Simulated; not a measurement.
# Zn2Ag2Ba2, a composed functional: a self-consistent calculation at fixed positions

Program: an electronic-structure code (development build), plane waves with its own PAW datasets. The cell is a known structure type with other elements put in, then strained and with its atoms displaced. It was generated, and needn't be a real material.

## Input

Lengths are in Å, energies in eV and positions fractional. Keys for the starting density, mixing and convergence are left out.

```yaml
crystal:
  lattice:
    - [4.468036, -0.004694, 0.00295]
    - [-2.238083, 3.876002, -0.004823]
    - [0.005973, -0.00783, 9.073433]
  atoms:
    - { symbol: Zn, position: [0.250905, 0.595426, 0.757367] }
    - { symbol: Zn, position: [0.656382, 0.345906, 0.243569] }
    - { symbol: Ag, position: [0.340798, 0.647561, 0.217327] }
    - { symbol: Ag, position: [0.651519, 0.369118, 0.741048] }
    - { symbol: Ba, position: [0.953484, 0.97029, 0.990925] }
    - { symbol: Ba, position: [0.992078, 0.996132, 0.545989] }
kpoints:
  mp_grid: { grid: [3, 3, 1], shift: [0, 0, 0] }
magnetization:
  spin_polarized: false
scf:
  occupations: { method: fermi_dirac }
hamiltonian:
  pseudopotentials: { kind: paw }
  xc: { preset: r2scan0, exx: 0.384 }
basis:
  ecutwfc: 500
```

## Result

The hybrid ran on the mesh above. Its free energy and density were then corrected to a 5×5×2 mesh, by adding the change that an r2SCAN run showed between the two meshes.

- Free energy: -33782.2994 eV per cell, -5630.3832 eV per atom (its zero depends on the PAW datasets)
- Valence electrons: 82
- k-points at the start of the run: 5
- Spin: not polarised

Electrons near each atom are the smooth valence density's integral over a sphere (radii in Å: Zn 1.40, Ag 1.40, Ba 1.40). The spheres may overlap, only waves up to 11 Å⁻¹ are summed, and the values aren't ionic charges.

| Atom | Electrons |
|---|---|
| Zn 1 | 11.51 |
| Zn 2 | 11.24 |
| Ag 3 | 18.22 |
| Ag 4 | 18.38 |
| Ba 5 | 7.38 |
| Ba 6 | 7.41 |

Long-wave Fourier components of the smooth valence density, as its integral over the cell times exp(-iG·r), in electrons:

| h k l | d, Å | Re | Im |
|---|---|---|---|
| 0 0 1 | 9.073 | 4.03 | 3.33 |
| 0 0 2 | 4.537 | -39.6 | -10.5 |
| 1 -1 0 | 3.874 | -7.03 | -0.89 |
| 0 1 0 | 3.874 | -22.4 | -0.42 |
| 1 0 0 | 3.867 | -12.1 | -0.34 |
| 1 -1 1 | 3.565 | 9.49 | 5.59 |
| 0 1 -1 | 3.565 | -10.2 | 5.75 |
| 0 1 1 | 3.560 | 6.90 | 1.32 |
| 1 -1 -1 | 3.560 | -11.6 | 2.10 |
| 1 0 1 | 3.558 | -7.72 | 3.71 |
| 1 0 -1 | 3.557 | 5.08 | -7.99 |
| 0 0 3 | 3.025 | -6.26 | 1.03 |
| 1 -1 2 | 2.949 | 22.3 | 3.13 |
| 0 1 -2 | 2.948 | 31.0 | 0.46 |

This state isn't known to be the ground state.
